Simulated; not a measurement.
# Ca4Ga4Pt4, PBE: a self-consistent calculation at fixed positions

Program: an electronic-structure code (development build), plane waves with its own PAW datasets. The cell is strained, with displaced atoms. It was generated, and needn't be a real material.

## Input

Lengths are in Å, energies in eV and positions fractional. Keys for the starting density, mixing and convergence are left out.

```yaml
crystal:
  lattice:
    - [7.302239, 0.011938, -0.009394]
    - [0.00736, 4.493642, 0.003291]
    - [-0.009931, 0.005644, 7.711942]
  atoms:
    - { symbol: Ca, position: [0.99035, 0.311355, 0.69979] }
    - { symbol: Ca, position: [0.501831, 0.748222, 0.1742] }
    - { symbol: Ca, position: [0.523133, 0.262492, 0.778372] }
    - { symbol: Ca, position: [0.995958, 0.725282, 0.324944] }
    - { symbol: Ga, position: [0.160591, 0.298989, 0.064532] }
    - { symbol: Ga, position: [0.337868, 0.749552, 0.566563] }
    - { symbol: Ga, position: [0.628985, 0.215439, 0.414473] }
    - { symbol: Ga, position: [0.799807, 0.734669, 0.92631] }
    - { symbol: Pt, position: [0.333849, 0.242639, 0.393445] }
    - { symbol: Pt, position: [0.216885, 0.746661, 0.908768] }
    - { symbol: Pt, position: [0.814687, 0.286693, 0.115779] }
    - { symbol: Pt, position: [0.684386, 0.748637, 0.579137] }
kpoints:
  mp_grid: { grid: [3, 4, 3], shift: [0.5, 0.5, 0.0] }
magnetization:
  spin_polarized: false
scf:
  occupations: { method: fermi_dirac }
  lower_state_search: "off"
hamiltonian:
  pseudopotentials: { kind: paw }
  xc: pbe
basis:
  ecutwfc: 420
```

## Result

- Free energy: -72500.4005 eV per cell, -6041.7000 eV per atom (its zero depends on the PAW datasets)
- Energy extrapolated to zero smearing: -72500.2891 eV per cell
- Valence electrons: 164
- k-points at the start of the run: 18
- Spin: not polarised

Electrons near each atom are the smooth valence density's integral over a sphere (radii in Å: Ca 1.40, Ga 1.40, Pt 1.40). The spheres may overlap, only waves up to 11 Å⁻¹ are summed, and the values aren't ionic charges.

| Atom | Electrons |
|---|---|
| Ca 1 | 8.43 |
| Ca 2 | 8.54 |
| Ca 3 | 8.52 |
| Ca 4 | 8.47 |
| Ga 5 | 12.16 |
| Ga 6 | 12.13 |
| Ga 7 | 12.61 |
| Ga 8 | 12.01 |
| Pt 9 | 17.18 |
| Pt 10 | 16.97 |
| Pt 11 | 17.01 |
| Pt 12 | 17.06 |

Long-wave Fourier components of the smooth valence density, as the integral over the cell of the density times exp(-iG·r), in electrons:

| h k l | d, Å | Re | Im |
|---|---|---|---|
| 0 0 1 | 7.712 | -1.89 | -3.72 |
| 1 0 0 | 7.302 | -9.44 | 1.74 |
| 1 0 -1 | 5.309 | 27.5 | -1.52 |
| 1 0 1 | 5.296 | 29.1 | -1.36 |
| 0 1 0 | 4.494 | -9.66 | 1.64 |
| 0 1 1 | 3.885 | -30.9 | -0.43 |
| 0 1 -1 | 3.880 | 16.1 | 1.33 |
| 0 0 2 | 3.856 | 22.4 | 1.17 |
| 1 1 0 | 3.833 | -7.56 | -1.26 |
| 1 -1 0 | 3.821 | -8.23 | 1.13 |
| 2 0 0 | 3.651 | -27.2 | 0.76 |
| 1 1 -1 | 3.432 | 4.19 | -10.4 |
| 1 1 1 | 3.432 | 10.9 | -6.72 |
| 1 -1 -1 | 3.428 | -4.31 | 6.00 |

This state isn't known to be the ground state.
